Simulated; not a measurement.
# C2Cu2Rb, r2SCAN: a self-consistent calculation at fixed positions

Program: an electronic-structure code (development build), plane waves with its own PAW datasets. The cell is a crystal's, with a point defect. It was generated, and needn't be a real material.

## Input

Lengths are in Å, energies in eV and positions fractional. Keys for the starting density, mixing and convergence are left out.

```yaml
crystal:
  lattice:
    - [4.6142, 0.029112, 0.072405]
    - [0.029112, 4.894448, 0.129373]
    - [0.079818, 0.14262, 5.086351]
  atoms:
    - { symbol: C, position: [0.007742, 0.998234, 0.371149] }
    - { symbol: C, position: [0.011205, 0.998539, 0.634191] }
    - { symbol: Cu, position: [0.0109, 0.99051, 0.013299] }
    - { symbol: Rb, position: [0.50858, 0.502274, 0.523903] }
    - { symbol: Cu, position: [0.576174, 0.965584, 0.017209] }
kpoints:
  mp_grid: { grid: [4, 4, 4], shift: [0.0, 0.0, 0.5] }
magnetization:
  spin_polarized: false
scf:
  occupations: { method: fermi_dirac }
  lower_state_search: "off"
hamiltonian:
  pseudopotentials: { kind: paw }
  xc: r2scan
basis:
  ecutwfc: 500
```

## Result

- Free energy: -17040.2053 eV per cell, -3408.0411 eV per atom (its zero depends on the PAW datasets)
- Energy extrapolated to zero smearing: -17040.1961 eV per cell
- Valence electrons: 55
- k-points at the start of the run: 32
- Spin: not polarised

Electrons near each atom are the smooth valence density's integral over a sphere (radii in Å: C 1.06, Cu 1.40, Rb 1.40). The spheres may overlap, only waves up to 11 Å⁻¹ are summed, and the values aren't ionic charges.

| Atom | Electrons |
|---|---|
| C 1 | 4.08 |
| C 2 | 4.01 |
| Cu 3 | 19.37 |
| Rb 4 | 7.47 |
| Cu 5 | 18.58 |

Long-wave Fourier components of the smooth valence density, as its integral over the cell times exp(-iG·r), in electrons:

| h k l | d, Å | Re | Im |
|---|---|---|---|
| 0 0 1 | 5.079 | 23.0 | -2.22 |
| 0 1 0 | 4.889 | 33.9 | 4.83 |
| 1 0 0 | 4.612 | 2.04 | 6.55 |
| 0 1 1 | 3.622 | 32.6 | 0.52 |
| 1 0 1 | 3.468 | 3.59 | 5.53 |
| 0 1 -1 | 3.431 | 31.1 | 7.67 |
| 1 1 0 | 3.373 | 10.4 | 3.27 |
| 1 0 -1 | 3.363 | 2.14 | 6.43 |
| 1 -1 0 | 3.337 | 13.2 | 7.30 |
| 1 1 1 | 2.891 | -6.00 | 4.97 |
| 1 -1 -1 | 2.808 | -4.42 | 7.00 |
| 1 -1 1 | 2.770 | -2.54 | 8.16 |
| 1 1 -1 | 2.735 | -6.44 | 3.02 |
| 0 0 2 | 2.539 | 29.1 | -6.07 |

This state isn't known to be the ground state.
